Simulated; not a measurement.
# Ca4Hg8, a composed functional: a self-consistent calculation at fixed positions

Program: an electronic-structure code (development build), plane waves with its own PAW datasets. The cell is a known structure type with other elements put in, at an estimated volume. It was generated, and needn't be a real material.

## Input

Lengths are in Å, energies in eV and positions fractional. Keys for the starting density, mixing and convergence are left out.

```yaml
crystal:
  lattice:
    - [7.594035, 0.0, 0.0]
    - [0.0, 4.557688, 0.0]
    - [0.0, 0.0, 8.621352]
  atoms:
    - { symbol: Ca, position: [0.2606, 0.25, 0.8906] }
    - { symbol: Ca, position: [0.2394, 0.75, 0.3906] }
    - { symbol: Ca, position: [0.7606, 0.25, 0.6094] }
    - { symbol: Ca, position: [0.7394, 0.75, 0.1094] }
    - { symbol: Hg, position: [0.63, 0.25, 0.96] }
    - { symbol: Hg, position: [0.87, 0.75, 0.46] }
    - { symbol: Hg, position: [0.13, 0.25, 0.54] }
    - { symbol: Hg, position: [0.37, 0.75, 0.04] }
    - { symbol: Hg, position: [0.98, 0.25, 0.16] }
    - { symbol: Hg, position: [0.52, 0.75, 0.66] }
    - { symbol: Hg, position: [0.48, 0.25, 0.34] }
    - { symbol: Hg, position: [0.02, 0.75, 0.84] }
kpoints:
  mp_grid: { grid: [3, 4, 2], shift: [0.5, 0.5, 0.0] }
magnetization:
  spin_polarized: false
scf:
  occupations: { method: fermi_dirac }
  lower_state_search: "off"
hamiltonian:
  pseudopotentials: { kind: paw }
  xc:
    exchange: { pbe: { weight: 1.0, kappa: 0.654, mu: 0.1799 } }
    correlation: { pbe: { weight: 1.0, beta: 0.0857 } }
basis:
  ecutwfc: 420
```

## Result

- Free energy: -117070.1924 eV per cell, -9755.8494 eV per atom (its zero depends on the PAW datasets)
- Energy extrapolated to zero smearing: -117070.1160 eV per cell
- Valence electrons: 200
- k-points at the start of the run: 8
- Spin: not polarised

Electrons near each atom are the smooth valence density's integral over a sphere (radii in Å: Ca 1.40, Hg 1.40). The spheres may overlap, only waves up to 11 Å⁻¹ are summed, and the values aren't ionic charges.

| Atom | Electrons |
|---|---|
| Ca 1 | 8.61 |
| Ca 2 | 8.61 |
| Ca 3 | 8.61 |
| Ca 4 | 8.61 |
| Hg 5 | 18.70 |
| Hg 6 | 18.70 |
| Hg 7 | 18.70 |
| Hg 8 | 18.70 |
| Hg 9 | 18.56 |
| Hg 10 | 18.56 |
| Hg 11 | 18.56 |
| Hg 12 | 18.56 |

Long-wave Fourier components of the smooth valence density, as its integral over the cell times exp(-iG·r), in electrons:

| h k l | d, Å | Re | Im |
|---|---|---|---|
| 1 0 1 | 5.699 | -10.8 | 0.00 |
| 1 0 -1 | 5.699 | -10.8 | 0.00 |
| 0 0 2 | 4.311 | 33.9 | 0.00 |
| 0 1 1 | 4.029 | -18.8 | 0.00 |
| 0 1 -1 | 4.029 | 18.8 | 0.00 |
| 2 0 0 | 3.797 | 27.0 | 0.00 |
| 1 0 2 | 3.749 | 11.9 | 0.00 |
| 1 0 -2 | 3.749 | -11.9 | 0.00 |
| 1 1 1 | 3.559 | 24.2 | 0.00 |
| 1 1 -1 | 3.559 | 24.2 | 0.00 |
| 1 -1 1 | 3.559 | -24.2 | 0.00 |
| 1 -1 -1 | 3.559 | -24.2 | 0.00 |
| 2 0 1 | 3.475 | 23.5 | 0.00 |
| 2 0 -1 | 3.475 | -23.5 | 0.00 |

This state isn't known to be the ground state.
